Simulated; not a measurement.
# C2Li, PBEsol: a self-consistent calculation at fixed positions

Program: an electronic-structure code (development build), plane waves with its own PAW datasets. The cell is a crystal's, with a point defect. It was generated, and needn't be a real material.

## Input

Lengths are in Å, energies in eV and positions fractional. Keys for the starting density, mixing and convergence are left out.

```yaml
crystal:
  lattice:
    - [-1.860983, 2.444568, 2.734533]
    - [3.719732, -0.006943, 0.004671]
    - [1.851798, 2.443316, -2.739592]
  atoms:
    - { symbol: C, position: [0.1463, 0.988706, 0.141872] }
    - { symbol: C, position: [0.856134, 0.993377, 0.864954] }
    - { symbol: Li, position: [0.259296, 0.757449, 0.727627] }
kpoints:
  mp_grid: { grid: [5, 6, 5], shift: [0.5, 0.0, 0.0] }
magnetization:
  spin_polarized: false
scf:
  occupations: { method: fermi_dirac }
  lower_state_search: "off"
hamiltonian:
  pseudopotentials: { kind: paw }
  xc: pbesol
basis:
  ecutwfc: 420
```

## Result

- Free energy: -691.3777 eV per cell, -230.4592 eV per atom (its zero depends on the PAW datasets)
- Energy extrapolated to zero smearing: -691.3112 eV per cell
- Valence electrons: 11
- k-points at the start of the run: 76
- Spin: not polarised

Electrons near each atom are the smooth valence density's integral over a sphere (radii in Å: C 1.06, Li 1.40). The spheres may overlap, only waves up to 11 Å⁻¹ are summed, and the values aren't ionic charges.

| Atom | Electrons |
|---|---|
| C 1 | 3.72 |
| C 2 | 3.72 |
| Li 3 | 2.81 |

Long-wave Fourier components of the smooth valence density, as its integral over the cell times exp(-iG·r), in electrons:

| h k l | d, Å | Re | Im |
|---|---|---|---|
| 0 0 1 | 3.651 | 3.18 | 1.88 |
| 1 0 0 | 3.644 | 3.16 | -2.00 |
| 0 1 0 | 3.081 | 4.76 | 2.13 |
| 1 -1 -1 | 3.074 | 4.94 | 1.65 |
| 1 -1 0 | 2.965 | 0.78 | -0.15 |
| 0 1 1 | 2.955 | 1.04 | -0.07 |
| 1 0 -1 | 2.739 | 2.32 | 0.45 |
| 1 0 1 | 2.444 | 1.05 | 0.15 |
| 0 1 -1 | 2.015 | 2.93 | -0.20 |
| 1 1 0 | 2.010 | 2.92 | -0.13 |
| 2 -1 -1 | 2.009 | 2.77 | -0.42 |
| 1 -1 -2 | 2.008 | 3.00 | -0.50 |
| 1 -1 1 | 1.919 | -0.19 | -1.37 |
| 2 -1 0 | 1.915 | -0.35 | 1.44 |

This state isn't known to be the ground state.
